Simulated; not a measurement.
# Na2S4Mo2, a composed functional: a self-consistent calculation at fixed positions

Program: an electronic-structure code (development build), plane waves with its own PAW datasets. The cell is a known structure type with other elements put in, at an estimated volume. It was generated, and needn't be a real material.

## Input

Lengths are in Å, energies in eV and positions fractional. Keys for the starting density, mixing and convergence are left out.

```yaml
crystal:
  lattice:
    - [5.58233316, 0.0, 0.0]
    - [-0.00681981, 5.57945992, 0.0]
    - [-2.60561274, -2.6108899, 5.40653971]
  atoms:
    - { symbol: Na, position: [0.3684, 0.6338, 0.7495] }
    - { symbol: Na, position: [0.6316, 0.3662, 0.2505] }
    - { symbol: S, position: [0.3091, 0.1319, 0.7399] }
    - { symbol: S, position: [0.6909, 0.8681, 0.2601] }
    - { symbol: Mo, position: [0.10271, 0.89721, 0.25] }
    - { symbol: Mo, position: [0.89729, 0.10279, 0.75] }
    - { symbol: S, position: [0.1319, 0.3093, 0.2406] }
    - { symbol: S, position: [0.8681, 0.6907, 0.7594] }
kpoints:
  mp_grid: { grid: [4, 4, 4], shift: [0.5, 0.5, 0.5] }
magnetization:
  spin_polarized: false
scf:
  occupations: { method: fermi_dirac }
  lower_state_search: "off"
hamiltonian:
  pseudopotentials: { kind: paw }
  xc: { exchange: r2scan, correlation: pbe }
basis:
  ecutwfc: 500
```

## Result

- Free energy: -16538.2756 eV per cell, -2067.2844 eV per atom (its zero depends on the PAW datasets)
- Energy extrapolated to zero smearing: -16538.1191 eV per cell
- Valence electrons: 70
- k-points at the start of the run: 32
- Spin: not polarised

Electrons near each atom are the smooth valence density's integral over a sphere (radii in Å: Na 1.40, S 1.32, Mo 1.40). The spheres may overlap, only waves up to 11 Å⁻¹ are summed, and the values aren't ionic charges.

| Atom | Electrons |
|---|---|
| Na 1 | 8.32 |
| Na 2 | 8.32 |
| S 3 | 5.42 |
| S 4 | 5.42 |
| Mo 5 | 12.41 |
| Mo 6 | 12.41 |
| S 7 | 5.42 |
| S 8 | 5.42 |

Long-wave Fourier components of the smooth valence density, as its integral over the cell times exp(-iG·r), in electrons:

| h k l | d, Å | Re | Im |
|---|---|---|---|
| 0 0 1 | 5.407 | -0.09 | 0.00 |
| 1 0 0 | 5.028 | 9.81 | 0.00 |
| 0 1 0 | 5.024 | 9.95 | 0.00 |
| 1 0 -1 | 4.891 | 0.32 | 0.00 |
| 0 1 -1 | 4.891 | -0.13 | 0.00 |
| 1 -1 0 | 3.949 | 10.8 | 0.00 |
| 1 1 -1 | 3.939 | -0.24 | 0.00 |
| 1 1 0 | 3.258 | 18.9 | 0.00 |
| 1 -1 1 | 3.189 | -18.7 | 0.00 |
| 1 -1 -1 | 3.188 | 18.7 | 0.00 |
| 1 1 -2 | 3.115 | -18.5 | 0.00 |
| 1 0 1 | 3.075 | 2.18 | 0.00 |
| 0 1 1 | 3.074 | -2.25 | 0.00 |
| 0 1 -2 | 2.982 | -3.99 | 0.00 |

This state isn't known to be the ground state.
